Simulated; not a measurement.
# NiZn, a composed functional: a self-consistent calculation at fixed positions

Program: an electronic-structure code (development build), plane waves with its own PAW datasets. The cell is a known structure type with other elements put in, at an estimated volume. It was generated, and needn't be a real material.

## Input

Lengths are in Å, energies in eV and positions fractional. Keys for the starting density, mixing and convergence are left out.

```yaml
crystal:
  lattice:
    - [3.16099721, 0.0, 0.0]
    - [0.0, 3.16099721, 0.0]
    - [0.0, 0.0, 5.47906204]
  atoms:
    - { symbol: Ni, position: [0.0, 0.0, 0.0], spin: 2.0 }
    - { symbol: Zn, position: [0.5, 0.5, 0.5] }
kpoints:
  mp_grid: { grid: [6, 6, 4], shift: [0, 0, 0] }
magnetization:
  spin_polarized: true
scf:
  occupations: { method: fermi_dirac }
hamiltonian:
  pseudopotentials: { kind: paw }
  xc:
    exchange: pbe
    correlation: pbe
    exx: [{ coeff: 0.279, omega: 1.187 }, { coeff: 0.057 }]
basis:
  ecutwfc: 420
```

## Result

- Free energy: -9154.2883 eV per cell, -4577.1441 eV per atom (its zero depends on the PAW datasets)
- Energy extrapolated to zero smearing: -9154.2717 eV per cell
- Valence electrons: 30
- k-points at the start of the run: 30
- Spin: collinear
- Total spin moment of the cell: about 1.1 μB

Electrons near each atom are the smooth valence density's integral over a sphere (radii in Å: Ni 1.38, Zn 1.40). The spheres may overlap, only waves up to 11 Å⁻¹ are summed, and the values aren't ionic charges. The spin moments are the program's own, from other spheres that don't overlap.

| Atom | Electrons | Spin moment, μB |
|---|---|---|
| Ni 1 | 16.79 | 1.11 |
| Zn 2 | 10.75 | 0.01 |

Long-wave Fourier components of the smooth valence density, as its integral over the cell times exp(-iG·r), in electrons:

| h k l | d, Å | Re | Im |
|---|---|---|---|
| 0 0 1 | 5.479 | 5.79 | 0.00 |
| 0 1 0 | 3.161 | 5.24 | 0.00 |
| 1 0 0 | 3.161 | 5.24 | 0.00 |
| 0 0 2 | 2.740 | 21.0 | 0.00 |
| 0 1 1 | 2.738 | 21.0 | 0.00 |
| 0 1 -1 | 2.738 | 20.9 | 0.00 |
| 1 0 1 | 2.738 | 21.0 | 0.00 |
| 1 0 -1 | 2.738 | 20.9 | 0.00 |
| 1 1 0 | 2.235 | 18.6 | 0.00 |
| 1 -1 0 | 2.235 | 18.4 | 0.00 |
| 0 1 2 | 2.070 | 4.34 | 0.00 |
| 0 1 -2 | 2.070 | 4.16 | 0.00 |
| 1 0 2 | 2.070 | 4.34 | 0.00 |
| 1 0 -2 | 2.070 | 4.16 | 0.00 |

This state isn't known to be the ground state.
